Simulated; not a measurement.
# F6Pd2, PBE: a self-consistent calculation at fixed positions

Program: an electronic-structure code (development build), plane waves with its own PAW datasets. The cell is disordered. It was generated, and needn't be a real material.

## Input

Lengths are in Å, energies in eV and positions fractional. Keys for the starting density, mixing and convergence are left out.

```yaml
crystal:
  lattice:
    - [4.133132, -1.733793, -0.235905]
    - [0.293542, 5.602672, 0.281013]
    - [-0.247397, 0.594642, 4.630182]
  atoms:
    - { symbol: F, position: [0.99615, 0.991263, 0.05977] }
    - { symbol: F, position: [0.958317, 0.647098, 0.987189] }
    - { symbol: F, position: [0.130752, 0.362561, 0.943023] }
    - { symbol: F, position: [0.528014, 0.543325, 0.159029] }
    - { symbol: F, position: [0.486176, 0.878714, 0.018433] }
    - { symbol: F, position: [0.74958, 0.12036, 0.287973] }
    - { symbol: Pd, position: [0.225499, 0.737575, 0.506561] }
    - { symbol: Pd, position: [0.566793, 0.305146, 0.679952] }
kpoints:
  mp_grid: { grid: [4, 4, 4], shift: [0.5, 0.5, 0.0] }
magnetization:
  spin_polarized: false
scf:
  occupations: { method: fermi_dirac }
  lower_state_search: "off"
hamiltonian:
  pseudopotentials: { kind: paw }
  xc: pbe
basis:
  ecutwfc: 420
```

## Result

- Free energy: -18776.5406 eV per cell, -2347.0676 eV per atom (its zero depends on the PAW datasets)
- Energy extrapolated to zero smearing: -18776.2689 eV per cell
- Valence electrons: 78
- k-points at the start of the run: 32
- Spin: not polarised

Electrons near each atom are the smooth valence density's integral over a sphere (radii in Å: F 0.96, Pd 1.40). The spheres may overlap, only waves up to 11 Å⁻¹ are summed, and the values aren't ionic charges.

| Atom | Electrons |
|---|---|
| F 1 | 6.43 |
| F 2 | 6.46 |
| F 3 | 6.47 |
| F 4 | 6.47 |
| F 5 | 6.47 |
| F 6 | 6.48 |
| Pd 7 | 16.58 |
| Pd 8 | 16.57 |

Long-wave Fourier components of the smooth valence density, as the integral over the cell of the density times exp(-iG·r), in electrons:

| h k l | d, Å | Re | Im |
|---|---|---|---|
| 0 1 0 | 5.237 | -4.82 | 3.18 |
| 0 0 1 | 4.582 | 5.28 | 2.03 |
| 1 0 0 | 4.201 | -6.62 | -4.18 |
| 1 -1 0 | 3.958 | -13.1 | -5.72 |
| 0 1 1 | 3.699 | 11.2 | -8.95 |
| 1 -1 -1 | 3.328 | 1.61 | 12.6 |
| 1 0 -1 | 3.260 | 4.91 | 11.4 |
| 0 1 -1 | 3.243 | -7.73 | 6.26 |
| 1 0 1 | 2.955 | 11.5 | 1.34 |
| 1 1 0 | 2.858 | 19.2 | 11.6 |
| 1 -1 1 | 2.745 | 26.7 | 4.40 |
| 1 -2 0 | 2.636 | -1.97 | 17.6 |
| 0 2 0 | 2.619 | -10.5 | 3.13 |
| 1 -2 -1 | 2.505 | -4.63 | -19.8 |

This state isn't known to be the ground state.
